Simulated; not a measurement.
# Ir2B2Ba, a composed functional: a self-consistent calculation at fixed positions

Program: an electronic-structure code (development build), plane waves with its own PAW datasets. The cell is strained, with displaced atoms. It was generated, and needn't be a real material.

## Input

Lengths are in Å, energies in eV and positions fractional. Keys for the starting density, mixing and convergence are left out.

```yaml
crystal:
  lattice:
    - [0.006889, 3.830758, 0.035761]
    - [3.917179, 0.006889, -0.004235]
    - [1.968171, 1.866991, -5.537572]
  atoms:
    - { symbol: Ir, position: [0.75258, 0.292415, 0.470018], spin: 1.0 }
    - { symbol: Ir, position: [0.322713, 0.797641, 0.476716], spin: 1.0 }
    - { symbol: B, position: [0.35259, 0.378672, 0.267123], spin: 0.0 }
    - { symbol: B, position: [0.623921, 0.613876, 0.761078], spin: 0.0 }
    - { symbol: Ba, position: [0.058314, 0.031102, 0.98333], spin: 0.0 }
kpoints:
  mp_grid: { grid: [3, 3, 2], shift: [0, 0, 0] }
magnetization:
  spin_polarized: true
scf:
  occupations: { method: fermi_dirac, width: 0.0107 }
  lower_state_search: full
hamiltonian:
  pseudopotentials: { kind: paw }
  xc: { exchange: pbe, correlation: pbe, exx: { coeff: 0.076 } }
basis:
  ecutwfc: 420
```

## Result

The hybrid ran on the mesh above. Its free energy and density were then corrected to a 5×5×3 mesh, by adding the change that a PBE run showed between the two meshes.

- Free energy: -30131.8197 eV per cell, -6026.3639 eV per atom (its zero depends on the PAW datasets)
- Valence electrons: 50
- Spin: collinear
- Total spin moment of the cell: about 0.0 μB

Electrons near each atom are the smooth valence density's integral over a sphere (radii in Å: Ir 1.40, B 1.15, Ba 1.40). The spheres may overlap, only waves up to 11 Å⁻¹ are summed, and the values aren't ionic charges. The spin moments are the program's own, from other spheres that don't overlap.

| Atom | Electrons | Spin moment, μB |
|---|---|---|
| Ir 1 | 16.11 | 0.06 |
| Ir 2 | 16.10 | 0.10 |
| B 3 | 2.77 | 0.02 |
| B 4 | 2.43 | 0.02 |
| Ba 5 | 7.49 | 0.01 |

Long-wave Fourier components of the smooth valence density, as its integral over the cell times exp(-iG·r), in electrons:

| h k l | d, Å | Re | Im |
|---|---|---|---|
| 0 0 1 | 5.553 | -21.4 | -4.06 |
| 0 1 1 | 3.697 | 1.54 | -0.18 |
| 0 1 0 | 3.692 | 2.44 | -1.09 |
| 1 0 0 | 3.642 | -2.86 | -0.66 |
| 1 0 1 | 3.600 | 7.48 | -1.54 |
| 0 0 2 | 2.776 | 17.7 | 7.04 |
| 1 1 1 | 2.744 | -11.5 | 4.83 |
| 1 -1 0 | 2.734 | -12.5 | -1.19 |
| 0 1 2 | 2.693 | 5.34 | -0.16 |
| 0 1 -1 | 2.688 | 4.07 | -0.67 |
| 1 0 -1 | 2.687 | 7.20 | -2.35 |
| 1 0 2 | 2.637 | -0.57 | -0.97 |
| 1 1 0 | 2.471 | 15.2 | -8.82 |
| 1 -1 -1 | 2.467 | 17.3 | -2.47 |

This state isn't known to be the ground state.
